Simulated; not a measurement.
# Ni6Nb2, PBE: a self-consistent calculation at fixed positions

Program: an electronic-structure code (development build), plane waves with its own PAW datasets. The cell is strained, with displaced atoms. It was generated, and needn't be a real material.

## Input

Lengths are in Å, energies in eV and positions fractional. Keys for the starting density, mixing and convergence are left out.

```yaml
crystal:
  lattice:
    - [5.233492, -0.020324, -0.242496]
    - [-0.016923, 4.26704, -0.164935]
    - [-0.216379, -0.176744, 4.58729]
  atoms:
    - { symbol: Ni, position: [0.245012, 0.001758, 0.837118] }
    - { symbol: Ni, position: [0.755872, 0.006995, 0.837839] }
    - { symbol: Ni, position: [0.750416, 0.499875, 0.181154] }
    - { symbol: Ni, position: [0.24856, 0.501008, 0.164982] }
    - { symbol: Nb, position: [0.004061, 0.013603, 0.334298] }
    - { symbol: Nb, position: [0.493681, 0.499625, 0.667357] }
    - { symbol: Ni, position: [0.994692, 0.494814, 0.673271] }
    - { symbol: Ni, position: [0.503128, 0.993889, 0.336674] }
kpoints:
  mp_grid: { grid: [4, 4, 4], shift: [0.5, 0.0, 0.5] }
magnetization:
  spin_polarized: false
scf:
  occupations: { method: fermi_dirac }
  lower_state_search: "off"
hamiltonian:
  pseudopotentials: { kind: paw }
  xc: pbe
basis:
  ecutwfc: 420
```

## Result

- Free energy: -44144.9896 eV per cell, -5518.1237 eV per atom (its zero depends on the PAW datasets)
- Energy extrapolated to zero smearing: -44144.8949 eV per cell
- Valence electrons: 134
- k-points at the start of the run: 32
- Spin: not polarised

Electrons near each atom are the smooth valence density's integral over a sphere (radii in Å: Ni 1.38, Nb 1.40). The spheres may overlap, only waves up to 11 Å⁻¹ are summed, and the values aren't ionic charges.

| Atom | Electrons |
|---|---|
| Ni 1 | 17.92 |
| Ni 2 | 17.91 |
| Ni 3 | 17.93 |
| Ni 4 | 17.91 |
| Nb 5 | 11.54 |
| Nb 6 | 11.50 |
| Ni 7 | 17.94 |
| Ni 8 | 17.91 |

Long-wave Fourier components of the smooth valence density, as the integral over the cell of the density times exp(-iG·r), in electrons:

| h k l | d, Å | Re | Im |
|---|---|---|---|
| 1 0 0 | 5.216 | 1.30 | 0.19 |
| 0 0 1 | 4.562 | 6.07 | -0.47 |
| 0 1 0 | 4.257 | -0.05 | -1.49 |
| 1 0 -1 | 3.606 | 0.69 | -13.7 |
| 1 -1 0 | 3.320 | -13.3 | 1.56 |
| 1 0 1 | 3.285 | 1.91 | 11.2 |
| 1 1 0 | 3.277 | -12.2 | -1.76 |
| 0 1 -1 | 3.241 | -0.25 | -11.9 |
| 0 1 1 | 2.998 | 1.86 | 11.9 |
| 1 1 -1 | 2.825 | 8.19 | 1.12 |
| 1 -1 1 | 2.685 | 7.01 | 0.76 |
| 1 -1 -1 | 2.683 | 6.67 | 0.32 |
| 2 0 0 | 2.608 | -13.9 | 0.49 |
| 1 1 1 | 2.523 | 6.68 | 2.65 |

This state isn't known to be the ground state. Spin polarisation was switched off, and a magnetic state may lie much lower.
